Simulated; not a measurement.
# B2Co3Hf, a composed functional: a self-consistent calculation at fixed positions

Program: an electronic-structure code (development build), plane waves with its own PAW datasets. The cell is a slab in vacuum. It was generated, and needn't be a real material.

## Input

Lengths are in Å, energies in eV and positions fractional. Keys for the starting density, mixing and convergence are left out.

```yaml
crystal:
  lattice:
    - [4.859975, 0.0, 0.0]
    - [-2.424054, -5.175577, 0.0]
    - [0.0, 0.0, 19.0429745]
  atoms:
    - { symbol: B, position: [0.454519, 0.966037, 0.55364116] }
    - { symbol: B, position: [0.748086, 0.386085, 0.46175287] }
    - { symbol: Co, position: [0.573922, 0.727346, 0.52020414] }
    - { symbol: Co, position: [0.555277, 0.044452, 0.44635884] }
    - { symbol: Co, position: [0.143091, 0.695969, 0.51649821] }
    - { symbol: Hf, position: [0.153026, 0.251102, 0.52208551] }
kpoints:
  mp_grid: { grid: [4, 4, 1], shift: [0.0, 0.0, 0.0] }
magnetization:
  spin_polarized: false
scf:
  occupations: { method: cold, width: 0.2333 }
  lower_state_search: "off"
hamiltonian:
  pseudopotentials: { kind: paw }
  xc: { exchange: r2scan, correlation: pbesol }
efield:
  axis: 3
  dipole_correction: true
basis:
  ecutwfc: 500
```

## Result

- Free energy: -31456.7955 eV per cell, -5242.7993 eV per atom (its zero depends on the PAW datasets)
- Energy extrapolated to zero smearing: -31456.8202 eV per cell
- Valence electrons: 83
- k-points at the start of the run: 10
- Spin: not polarised

Electrons near each atom are the smooth valence density's integral over a sphere (radii in Å: B 1.15, Co 1.39, Hf 1.40). The spheres may overlap, only waves up to 11 Å⁻¹ are summed, and the values aren't ionic charges.

| Atom | Electrons |
|---|---|
| B 1 | 3.15 |
| B 2 | 2.70 |
| Co 3 | 17.21 |
| Co 4 | 16.87 |
| Co 5 | 17.32 |
| Hf 6 | 23.69 |

Long-wave Fourier components of the smooth valence density, as its integral over the cell times exp(-iG·r), in electrons:

| h k l | d, Å | Re | Im |
|---|---|---|---|
| 0 0 1 | 19.043 | -80.5 | 2.13 |
| 0 0 2 | 9.521 | 73.2 | -4.46 |
| 0 0 3 | 6.348 | -62.6 | 7.19 |
| 0 1 0 | 5.176 | 7.64 | 2.24 |
| 0 1 1 | 4.994 | -9.11 | -6.89 |
| 0 1 -1 | 4.994 | -4.41 | 1.85 |
| 0 0 4 | 4.761 | 50.2 | -10.4 |
| 0 1 2 | 4.547 | 8.67 | 11.6 |
| 0 1 -2 | 4.547 | -0.09 | -4.92 |
| 1 0 0 | 4.401 | -7.82 | -15.6 |
| 1 -1 0 | 4.397 | -6.54 | 18.5 |
| 1 0 1 | 4.288 | 11.9 | 20.3 |
| 1 0 -1 | 4.288 | 1.97 | 10.9 |
| 1 -1 1 | 4.285 | 3.05 | -12.0 |

This state isn't known to be the ground state.
